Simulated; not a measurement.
# InNd3, PBE +U: a self-consistent calculation at fixed positions

Program: an electronic-structure code (development build), plane waves with its own PAW datasets. The cell matches entry 2310950 of the Crystallography Open Database, at 0.964 times its volume per atom.

## Input

Lengths are in Å, energies in eV and positions fractional. Keys for the starting density, mixing and convergence are left out.

```yaml
crystal:
  lattice:
    - [4.87043016, 0.0, 0.0]
    - [0.0, 4.87043016, 0.0]
    - [0.0, 0.0, 4.87043016]
  atoms:
    - { symbol: In, position: [0.0, 0.0, 0.0], spin: 0.0 }
    - { symbol: Nd, position: [0.0, 0.5, 0.5], spin: 3.0 }
    - { symbol: Nd, position: [0.5, 0.0, 0.5], spin: 3.0 }
    - { symbol: Nd, position: [0.5, 0.5, 0.0], spin: 3.0 }
kpoints:
  mp_grid: { grid: [4, 4, 4], shift: [0.0, 0.0, 0.0] }
magnetization:
  spin_polarized: true
scf:
  occupations: { method: fermi_dirac }
hamiltonian:
  pseudopotentials: { kind: paw }
  xc: pbe
  hubbard:
    projectors: all-electron-ortho-atomic
    sites: [{ species: Nd, l: f, u_eff: 2.59 }]
basis:
  ecutwfc: 420
```

## Result

- Free energy: -27590.4608 eV per cell, -6897.6152 eV per atom (its zero depends on the PAW datasets)
- Energy extrapolated to zero smearing: -27590.3728 eV per cell
- Valence electrons: 55
- k-points at the start of the run: 36 (the crystal's symmetry wasn't imposed)
- Spin: collinear
- Total spin moment of the cell: about 11.1 μB

Electrons near each atom are the smooth valence density's integral over a sphere (radii in Å: In 1.40, Nd 1.40). The spheres may overlap, only waves up to 11 Å⁻¹ are summed, and the values aren't ionic charges. The spin moments are the program's own, from other spheres that don't overlap.

| Atom | Electrons | Spin moment, μB |
|---|---|---|
| In 1 | 11.55 | -0.05 |
| Nd 2 | 11.63 | 3.48 |
| Nd 3 | 11.63 | 3.48 |
| Nd 4 | 11.63 | 3.48 |

Long-wave Fourier components of the smooth valence density, as its integral over the cell times exp(-iG·r), in electrons:

| h k l | d, Å | Re | Im |
|---|---|---|---|
| 0 0 1 | 4.870 | 0.26 | 0.00 |
| 0 1 0 | 4.870 | 0.26 | 0.00 |
| 1 0 0 | 4.870 | 0.26 | 0.00 |
| 0 1 1 | 3.444 | 0.90 | 0.00 |
| 0 1 -1 | 3.444 | 0.90 | 0.00 |
| 1 0 1 | 3.444 | 0.90 | 0.00 |
| 1 0 -1 | 3.444 | 0.90 | 0.00 |
| 1 1 0 | 3.444 | 0.90 | 0.00 |
| 1 -1 0 | 3.444 | 0.90 | 0.00 |
| 1 1 1 | 2.812 | 25.0 | 0.00 |
| 1 1 -1 | 2.812 | 25.0 | 0.00 |
| 1 -1 1 | 2.812 | 25.0 | 0.00 |
| 1 -1 -1 | 2.812 | 25.0 | 0.00 |
| 0 0 2 | 2.435 | 20.5 | 0.00 |

This state isn't known to be the ground state. An open f shell has many self-consistent states, and a run often ends in a higher one.
